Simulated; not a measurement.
# Mg12Li12N12, r2SCAN: a self-consistent calculation at fixed positions

Program: an electronic-structure code (development build), plane waves with its own PAW datasets. The cell is a slab in vacuum. It was generated, and needn't be a real material.

## Input

Lengths are in Å, energies in eV and positions fractional. Keys for the starting density, mixing and convergence are left out.

```yaml
crystal:
  lattice:
    - [5.068853, 0.0, 0.0]
    - [0.045854, -3.480969, 0.0]
    - [0.0, 0.0, 36.9704794]
  atoms:
    - { symbol: Mg, position: [0.01181, 0.264378, 0.37971172] }
    - { symbol: Mg, position: [0.012869, 0.282935, 0.57611752] }
    - { symbol: Mg, position: [0.021248, 0.266507, 0.77008683] }
    - { symbol: Mg, position: [0.507558, 0.76536, 0.22991317] }
    - { symbol: Mg, position: [0.491335, 0.775848, 0.42349876] }
    - { symbol: Mg, position: [0.538963, 0.774034, 0.62240725] }
    - { symbol: Mg, position: [0.464095, 0.283177, 0.28517968] }
    - { symbol: Mg, position: [0.463649, 0.265319, 0.47940877] }
    - { symbol: Mg, position: [0.499481, 0.299282, 0.6753799] }
    - { symbol: Mg, position: [0.971707, 0.757784, 0.33249069] }
    - { symbol: Mg, position: [0.978044, 0.791289, 0.52225602] }
    - { symbol: Mg, position: [0.976306, 0.831221, 0.71767788] }
    - { symbol: Li, position: [0.528876, 0.305662, 0.37427082] }
    - { symbol: Li, position: [0.501182, 0.279222, 0.56849142] }
    - { symbol: Li, position: [0.523507, 0.292902, 0.76071954] }
    - { symbol: Li, position: [0.019696, 0.781381, 0.24111928] }
    - { symbol: Li, position: [0.019087, 0.791189, 0.43760742] }
    - { symbol: Li, position: [0.043644, 0.773901, 0.62798484] }
    - { symbol: Li, position: [0.972565, 0.2603, 0.27880238] }
    - { symbol: Li, position: [0.988402, 0.280557, 0.47369111] }
    - { symbol: Li, position: [0.995735, 0.290867, 0.66718501] }
    - { symbol: Li, position: [0.455963, 0.784544, 0.33730593] }
    - { symbol: Li, position: [0.480246, 0.765604, 0.5304993] }
    - { symbol: Li, position: [0.491083, 0.818908, 0.72340828] }
    - { symbol: "N", position: [0.246785, 0.246555, 0.23671833] }
    - { symbol: "N", position: [0.280323, 0.306838, 0.42900249] }
    - { symbol: "N", position: [0.284481, 0.318959, 0.62293784] }
    - { symbol: "N", position: [0.78044, 0.752166, 0.38145461] }
    - { symbol: "N", position: [0.746278, 0.759111, 0.57101449] }
    - { symbol: "N", position: [0.780814, 0.793083, 0.76519944] }
    - { symbol: "N", position: [0.206612, 0.253651, 0.33334983] }
    - { symbol: "N", position: [0.242726, 0.293752, 0.52874028] }
    - { symbol: "N", position: [0.251368, 0.339373, 0.72174434] }
    - { symbol: "N", position: [0.744896, 0.723562, 0.28155297] }
    - { symbol: "N", position: [0.741766, 0.779397, 0.47513092] }
    - { symbol: "N", position: [0.7362, 0.78582, 0.67155964] }
kpoints:
  mp_grid: { grid: [4, 5, 1], shift: [0.0, 0.5, 0.0] }
magnetization:
  spin_polarized: false
scf:
  occupations: { method: fermi_dirac }
  lower_state_search: "off"
hamiltonian:
  pseudopotentials: { kind: paw }
  xc: r2scan
efield:
  axis: 3
  dipole_correction: true
  amplitude: 0.142
basis:
  ecutwfc: 500
```

## Result

- Free energy: -30218.1665 eV per cell, -839.3935 eV per atom (its zero depends on the PAW datasets)
- Energy extrapolated to zero smearing: -30218.1644 eV per cell
- Valence electrons: 216
- k-points at the start of the run: 11
- Spin: not polarised

Electrons near each atom are the smooth valence density's integral over a sphere (radii in Å: Mg 1.40, Li 1.40, N 1.02). The spheres may overlap, only waves up to 11 Å⁻¹ are summed, and the values aren't ionic charges.

| Atom | Electrons |
|---|---|
| Mg 1 | 9.75 |
| Mg 2 | 9.45 |
| Mg 3 | 9.31 |
| Mg 4 | 9.12 |
| Mg 5 | 9.64 |
| Mg 6 | 9.59 |
| Mg 7 | 9.45 |
| Mg 8 | 9.47 |
| Mg 9 | 9.57 |
| Mg 10 | 9.69 |
| Mg 11 | 9.50 |
| Mg 12 | 9.63 |
| Li 13 | 3.30 |
| Li 14 | 3.53 |
| Li 15 | 3.24 |
| Li 16 | 3.33 |
| Li 17 | 3.39 |
| Li 18 | 3.30 |
| Li 19 | 3.50 |
| Li 20 | 3.32 |
| Li 21 | 3.24 |
| Li 22 | 3.22 |
| Li 23 | 3.49 |
| Li 24 | 3.45 |
| N 25 | 4.76 |
| N 26 | 4.91 |
| N 27 | 4.86 |
| N 28 | 4.91 |
| N 29 | 4.86 |
| N 30 | 4.80 |
| N 31 | 4.93 |
| N 32 | 4.90 |
| N 33 | 4.87 |
| N 34 | 4.83 |
| N 35 | 4.85 |
| N 36 | 4.92 |

Long-wave Fourier components of the smooth valence density, as its integral over the cell times exp(-iG·r), in electrons:

| h k l | d, Å | Re | Im |
|---|---|---|---|
| 0 0 1 | 36.971 | -114 | 1.00 |
| 0 0 2 | 18.485 | -29.6 | 0.81 |
| 0 0 3 | 12.323 | 28.9 | -2.29 |
| 0 0 4 | 9.243 | 25.5 | 0.23 |
| 0 0 5 | 7.394 | -7.19 | 2.80 |
| 0 0 6 | 6.162 | -19.6 | -3.21 |
| 0 0 7 | 5.282 | -5.02 | 1.43 |
| 1 0 0 | 5.068 | 0.85 | -0.98 |
| 1 0 1 | 5.021 | -6.82 | 11.0 |
| 1 0 -1 | 5.021 | 7.07 | -9.77 |
| 1 0 2 | 4.888 | -0.47 | 8.87 |
| 1 0 -2 | 4.888 | -1.40 | -10.7 |
| 1 0 3 | 4.687 | 3.07 | -10.4 |
| 1 0 -3 | 4.687 | -2.99 | 15.1 |

This state isn't known to be the ground state.
